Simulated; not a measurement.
# Ti8Re4O20, PBE: a self-consistent calculation at fixed positions

Program: an electronic-structure code (development build), plane waves with its own PAW datasets. The cell is a slab in vacuum. It was generated, and needn't be a real material.

## Input

Lengths are in Å, energies in eV and positions fractional. Keys for the starting density, mixing and convergence are left out.

```yaml
crystal:
  lattice:
    - [4.966343, 0.0, 0.0]
    - [-0.323689, -6.934466, 0.0]
    - [0.0, 0.0, 25.52701837]
  atoms:
    - { symbol: Ti, position: [0.524426, 0.871171, 0.38376743], spin: 1.0 }
    - { symbol: Ti, position: [0.06191, 0.137426, 0.55721161], spin: 1.0 }
    - { symbol: Ti, position: [0.047405, 0.943642, 0.46585484], spin: 1.0 }
    - { symbol: Ti, position: [0.567462, 0.210877, 0.64848709], spin: 1.0 }
    - { symbol: Ti, position: [0.057321, 0.456993, 0.46505708], spin: 1.0 }
    - { symbol: Ti, position: [0.575595, 0.708895, 0.64838846], spin: 1.0 }
    - { symbol: Ti, position: [0.561281, 0.373259, 0.38312827], spin: 1.0 }
    - { symbol: Ti, position: [0.057059, 0.640747, 0.56400245], spin: 1.0 }
    - { symbol: Re, position: [0.0384, 0.009315, 0.33804643], spin: 2.0 }
    - { symbol: Re, position: [0.573496, 0.294785, 0.51615251], spin: 2.0 }
    - { symbol: Re, position: [0.036841, 0.522946, 0.33298053], spin: 2.0 }
    - { symbol: Re, position: [0.553858, 0.793764, 0.51567196], spin: 2.0 }
    - { symbol: O, position: [0.88003, 0.472016, 0.40202757], spin: 0.0 }
    - { symbol: O, position: [0.403837, 0.755645, 0.58526663], spin: 0.0 }
    - { symbol: O, position: [0.393845, 0.354664, 0.44486999], spin: 0.0 }
    - { symbol: O, position: [0.882456, 0.623832, 0.6251279], spin: 0.0 }
    - { symbol: O, position: [0.713893, 0.840886, 0.44693976], spin: 0.0 }
    - { symbol: O, position: [0.231269, 0.114745, 0.62668081], spin: 0.0 }
    - { symbol: O, position: [0.19739, 0.958716, 0.40135764], spin: 0.0 }
    - { symbol: O, position: [0.715688, 0.240493, 0.57902026], spin: 0.0 }
    - { symbol: O, position: [0.893659, 0.214516, 0.4894918], spin: 0.0 }
    - { symbol: O, position: [0.412542, 0.460232, 0.66701947], spin: 0.0 }
    - { symbol: O, position: [0.36764, 0.623218, 0.36383679], spin: 0.0 }
    - { symbol: O, position: [0.924091, 0.897044, 0.54591669], spin: 0.0 }
    - { symbol: O, position: [0.714088, 0.115087, 0.36785716], spin: 0.0 }
    - { symbol: O, position: [0.1999, 0.399467, 0.54556318], spin: 0.0 }
    - { symbol: O, position: [0.189525, 0.687568, 0.48719872], spin: 0.0 }
    - { symbol: O, position: [0.732082, 0.979057, 0.66524799], spin: 0.0 }
    - { symbol: O, position: [0.855429, 0.764319, 0.33486643], spin: 0.0 }
    - { symbol: O, position: [0.336809, 0.051115, 0.51492707], spin: 0.0 }
    - { symbol: O, position: [0.248479, 0.260029, 0.3382224], spin: 0.0 }
    - { symbol: O, position: [0.74492, 0.538914, 0.51473926], spin: 0.0 }
kpoints:
  mp_grid: { grid: [4, 3, 1], shift: [0.0, 0.5, 0.0] }
magnetization:
  spin_polarized: true
scf:
  occupations: { method: gaussian, width: 0.2414 }
hamiltonian:
  pseudopotentials: { kind: paw }
  xc: pbe
efield:
  axis: 3
  dipole_correction: true
basis:
  ecutwfc: 420
```

## Result

- Free energy: -74828.5423 eV per cell, -2338.3919 eV per atom (its zero depends on the PAW datasets)
- Energy extrapolated to zero smearing: -74828.3071 eV per cell
- Valence electrons: 276
- k-points at the start of the run: 7
- Spin: collinear

Electrons near each atom are the smooth valence density's integral over a sphere (radii in Å: Ti 1.40, Re 1.40, O 0.95). The spheres may overlap, only waves up to 11 Å⁻¹ are summed, and the values aren't ionic charges. The spin moments are the program's own, from other spheres that don't overlap.

| Atom | Electrons | Spin moment, μB |
|---|---|---|
| Ti 1 | 12.10 | 0.00 |
| Ti 2 | 12.57 | -0.02 |
| Ti 3 | 12.20 | 0.05 |
| Ti 4 | 11.67 | 0.04 |
| Ti 5 | 12.43 | -0.12 |
| Ti 6 | 11.90 | 0.00 |
| Ti 7 | 12.27 | 0.04 |
| Ti 8 | 12.25 | 0.03 |
| Re 9 | 14.35 | 0.64 |
| Re 10 | 14.98 | 0.51 |
| Re 11 | 13.99 | -0.78 |
| Re 12 | 14.29 | -0.16 |
| O 13 | 5.93 | 0.00 |
| O 14 | 5.85 | -0.01 |
| O 15 | 5.86 | 0.01 |
| O 16 | 5.79 | 0.00 |
| O 17 | 5.89 | 0.00 |
| O 18 | 5.65 | 0.00 |
| O 19 | 5.99 | 0.00 |
| O 20 | 5.93 | 0.05 |
| O 21 | 5.95 | 0.04 |
| O 22 | 5.62 | 0.00 |
| O 23 | 5.79 | -0.04 |
| O 24 | 5.88 | 0.00 |
| O 25 | 5.78 | 0.06 |
| O 26 | 5.83 | 0.01 |
| O 27 | 5.90 | 0.00 |
| O 28 | 5.62 | 0.00 |
| O 29 | 5.81 | 0.02 |
| O 30 | 5.89 | 0.01 |
| O 31 | 5.72 | 0.00 |
| O 32 | 5.90 | 0.02 |

Long-wave Fourier components of the smooth valence density, as its integral over the cell times exp(-iG·r), in electrons:

| h k l | d, Å | Re | Im |
|---|---|---|---|
| 0 0 1 | 25.527 | -217 | -17.3 |
| 0 0 2 | 12.764 | 87.4 | 15.9 |
| 0 0 3 | 8.509 | 16.2 | 4.10 |
| 0 1 0 | 6.934 | -0.62 | 2.06 |
| 0 1 1 | 6.692 | 2.08 | -0.57 |
| 0 1 -1 | 6.692 | -1.47 | -1.88 |
| 0 0 4 | 6.382 | -34.1 | -25.2 |
| 0 1 2 | 6.093 | -1.72 | -1.07 |
| 0 1 -2 | 6.093 | 1.56 | -0.07 |
| 0 1 3 | 5.375 | 0.91 | 1.99 |
| 0 1 -3 | 5.375 | 0.77 | 1.88 |
| 0 0 5 | 5.105 | -12.9 | 32.0 |
| 1 0 0 | 4.961 | 3.97 | 3.71 |
| 1 0 1 | 4.870 | -13.1 | -25.6 |

This state isn't known to be the ground state.
